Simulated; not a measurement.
# Au2Lu2, HSE06 with spin-orbit coupling: a self-consistent calculation at fixed positions

Program: an electronic-structure code (development build), plane waves with its own PAW datasets. The cell is strained, with displaced atoms. It was generated, and needn't be a real material.

## Input

Lengths are in Å, energies in eV and positions fractional. Keys for the starting density, mixing and convergence are left out.

```yaml
crystal:
  lattice:
    - [7.134819, -0.01546, -0.005783]
    - [-0.00773, 3.582588, -0.01635]
    - [-0.002891, -0.01635, 3.546372]
  atoms:
    - { symbol: Au, position: [0.004485, 0.966227, 0.0009] }
    - { symbol: Au, position: [0.497581, 0.025324, 0.021961] }
    - { symbol: Lu, position: [0.243346, 0.492398, 0.508248] }
    - { symbol: Lu, position: [0.742887, 0.506184, 0.527317] }
kpoints:
  mp_grid: { grid: [2, 3, 3], shift: [0, 0, 0] }
magnetization:
  noncollinear: true
  spin_orbit: true
scf:
  occupations: { method: fermi_dirac }
hamiltonian:
  pseudopotentials: { kind: paw_fr }
  xc: hse06
basis:
  ecutwfc: 420
```

## Result

The hybrid ran on the mesh above. Its free energy and density were then corrected to a 3×5×5 mesh, by adding the change that a PBE run showed between the two meshes.

- Free energy: -55801.8151 eV per cell, -13950.4538 eV per atom (its zero depends on the PAW datasets)
- Valence electrons: 88
- k-points at the start of the run: 10
- Spin: spinor wavefunctions, with every site's spin moment under 0.01 μB

Electrons near each atom are the smooth valence density's integral over a sphere (radii in Å: Au 1.40, Lu 1.40). The spheres may overlap, only waves up to 11 Å⁻¹ are summed, and the values aren't ionic charges.

| Atom | Electrons |
|---|---|
| Au 1 | 17.93 |
| Au 2 | 17.93 |
| Lu 3 | 22.76 |
| Lu 4 | 22.74 |

Long-wave Fourier components of the smooth valence density, as its integral over the cell times exp(-iG·r), in electrons:

| h k l | d, Å | Re | Im |
|---|---|---|---|
| 1 0 0 | 7.135 | -0.07 | -0.76 |
| 0 1 0 | 3.582 | -11.1 | 0.54 |
| 2 0 0 | 3.567 | -10.5 | -3.61 |
| 0 0 1 | 3.546 | -10.4 | 2.25 |
| 1 -1 0 | 3.207 | 1.42 | -5.07 |
| 1 1 0 | 3.196 | -1.56 | 4.02 |
| 1 0 -1 | 3.178 | 2.28 | -1.83 |
| 1 0 1 | 3.174 | -1.97 | 1.26 |
| 2 -1 0 | 2.533 | 49.6 | 1.75 |
| 0 1 -1 | 2.532 | 49.9 | 5.47 |
| 2 1 0 | 2.522 | 49.8 | 3.04 |
| 2 0 -1 | 2.517 | 49.2 | 7.14 |
| 2 0 1 | 2.513 | 49.8 | -2.42 |
| 0 1 1 | 2.509 | 48.9 | -4.09 |

This state isn't known to be the ground state.
